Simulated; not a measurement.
# V2Ni4, PBE: a self-consistent calculation at fixed positions

Program: an electronic-structure code (development build), plane waves with its own PAW datasets. The cell is a known structure type with other elements put in, then strained and with its atoms displaced. It was generated, and needn't be a real material.

## Input

Lengths are in Å, energies in eV and positions fractional. Keys for the starting density, mixing and convergence are left out.

```yaml
crystal:
  lattice:
    - [0.01223, 3.179047, 3.150716]
    - [3.189031, -0.013616, 3.176563]
    - [3.145692, 3.161554, 0.029723]
  atoms:
    - { symbol: V, position: [0.00971, 0.981832, 0.010945] }
    - { symbol: V, position: [0.251258, 0.256676, 0.237662] }
    - { symbol: Ni, position: [0.598145, 0.606643, 0.634678] }
    - { symbol: Ni, position: [0.111331, 0.621962, 0.611052] }
    - { symbol: Ni, position: [0.66493, 0.608597, 0.114597] }
    - { symbol: Ni, position: [0.606495, 0.138664, 0.602148] }
kpoints:
  mp_grid: { grid: [5, 5, 5], shift: [0.0, 0.0, 0.5] }
magnetization:
  spin_polarized: false
scf:
  occupations: { method: fermi_dirac }
  lower_state_search: "off"
hamiltonian:
  pseudopotentials: { kind: paw }
  xc: pbe
basis:
  ecutwfc: 420
```

## Result

- Free energy: -29183.1023 eV per cell, -4863.8504 eV per atom (its zero depends on the PAW datasets)
- Energy extrapolated to zero smearing: -29182.9446 eV per cell
- Valence electrons: 98
- k-points at the start of the run: 63
- Spin: not polarised

Electrons near each atom are the smooth valence density's integral over a sphere (radii in Å: V 1.40, Ni 1.38). The spheres may overlap, only waves up to 11 Å⁻¹ are summed, and the values aren't ionic charges.

| Atom | Electrons |
|---|---|
| V 1 | 12.48 |
| V 2 | 12.53 |
| Ni 3 | 18.65 |
| Ni 4 | 18.69 |
| Ni 5 | 18.73 |
| Ni 6 | 18.65 |

Long-wave Fourier components of the smooth valence density, as the integral over the cell of the density times exp(-iG·r), in electrons:

| h k l | d, Å | Re | Im |
|---|---|---|---|
| 0 1 0 | 3.683 | -15.2 | 9.07 |
| 1 1 1 | 3.663 | -10.9 | -12.1 |
| 1 0 0 | 3.643 | -10.5 | 10.9 |
| 0 0 1 | 3.616 | -11.6 | 9.54 |
| 1 0 1 | 3.177 | 5.22 | -1.65 |
| 0 1 1 | 3.161 | -0.91 | -0.03 |
| 1 1 0 | 3.148 | -0.03 | 1.53 |
| 1 -1 0 | 2.252 | 12.3 | -7.33 |
| 1 2 1 | 2.251 | 13.3 | -1.64 |
| 2 1 1 | 2.238 | 13.0 | -8.35 |
| 0 1 -1 | 2.235 | 12.7 | 3.78 |
| 1 1 2 | 2.230 | 11.8 | 5.19 |
| 1 0 -1 | 2.211 | 12.9 | 5.33 |
| 1 -1 1 | 1.921 | 20.8 | -18.5 |

This state isn't known to be the ground state. Spin polarisation was switched off, and a magnetic state may lie much lower.
